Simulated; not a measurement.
# Ga2SiMn3Dy3CaTl3, a composed functional: a self-consistent calculation at fixed positions

Program: an electronic-structure code (development build), plane waves with its own PAW datasets. The cell is a stack of two films. It was generated, and needn't be a real material.

## Input

Lengths are in Å, energies in eV and positions fractional. Keys for the starting density, mixing and convergence are left out.

```yaml
crystal:
  lattice:
    - [4.600493, -0.012607, -0.080527]
    - [-0.019156, 7.042219, 0.078044]
    - [-0.183693, 0.117169, 10.801845]
  atoms:
    - { symbol: Ga, position: [0.5861, 0.469642, 0.464041] }
    - { symbol: Ga, position: [0.600747, 0.960853, 0.251426] }
    - { symbol: Si, position: [0.057012, 0.524421, 0.081751] }
    - { symbol: Mn, position: [0.628754, 0.74312, 0.054124] }
    - { symbol: Mn, position: [0.648311, 0.816617, 0.485152] }
    - { symbol: Mn, position: [0.595827, 0.343229, 0.210421] }
    - { symbol: Dy, position: [0.130339, 0.036091, 0.055551] }
    - { symbol: Dy, position: [0.13629, 0.680551, 0.317624] }
    - { symbol: Dy, position: [0.106922, 0.201225, 0.393966] }
    - { symbol: Ca, position: [0.992177, 0.581366, 0.703112] }
    - { symbol: Tl, position: [0.047666, 0.101126, 0.692821] }
    - { symbol: Tl, position: [0.448466, 0.353525, 0.838712] }
    - { symbol: Tl, position: [0.485519, 0.847917, 0.862176] }
kpoints:
  mp_grid: { grid: [4, 3, 2], shift: [0.0, 0.0, 0.0] }
magnetization:
  spin_polarized: false
scf:
  occupations: { method: fermi_dirac }
  lower_state_search: "off"
hamiltonian:
  pseudopotentials: { kind: paw }
  xc: { exchange: pbe, correlation: pbe }
basis:
  ecutwfc: 420
```

## Result

- Free energy: -87847.9560 eV per cell, -6757.5351 eV per atom (its zero depends on the PAW datasets)
- Energy extrapolated to zero smearing: -87846.5629 eV per cell
- Valence electrons: 184
- k-points at the start of the run: 14
- Spin: not polarised

Electrons near each atom are the smooth valence density's integral over a sphere (radii in Å: Ga 1.40, Si 1.40, Mn 1.40, Dy 1.40, Ca 1.40, Tl 1.40). The spheres may overlap, only waves up to 11 Å⁻¹ are summed, and the values aren't ionic charges.

| Atom | Electrons |
|---|---|
| Ga 1 | 11.98 |
| Ga 2 | 12.04 |
| Si 3 | 2.99 |
| Mn 4 | 14.51 |
| Mn 5 | 14.12 |
| Mn 6 | 14.01 |
| Dy 7 | 17.82 |
| Dy 8 | 17.89 |
| Dy 9 | 17.83 |
| Ca 10 | 8.38 |
| Tl 11 | 11.25 |
| Tl 12 | 11.27 |
| Tl 13 | 11.51 |

Long-wave Fourier components of the smooth valence density, as its integral over the cell times exp(-iG·r), in electrons:

| h k l | d, Å | Re | Im |
|---|---|---|---|
| 0 0 1 | 10.795 | -3.91 | -33.0 |
| 0 1 0 | 7.041 | 10.7 | 9.09 |
| 0 1 1 | 5.957 | 18.0 | 3.11 |
| 0 1 -1 | 5.839 | 12.2 | 7.52 |
| 0 0 2 | 5.397 | -3.08 | 17.3 |
| 1 0 0 | 4.598 | -11.2 | -2.21 |
| 0 1 2 | 4.329 | 8.59 | 4.14 |
| 1 0 -1 | 4.284 | -14.9 | -8.58 |
| 0 1 -2 | 4.239 | 6.77 | 22.8 |
| 1 0 1 | 4.179 | -9.08 | -1.83 |
| 1 -1 0 | 3.859 | 28.1 | 4.70 |
| 1 1 0 | 3.841 | -4.57 | -21.7 |
| 1 -1 -1 | 3.682 | 3.06 | -16.8 |
| 1 1 -1 | 3.639 | -3.57 | -0.67 |

This state isn't known to be the ground state.
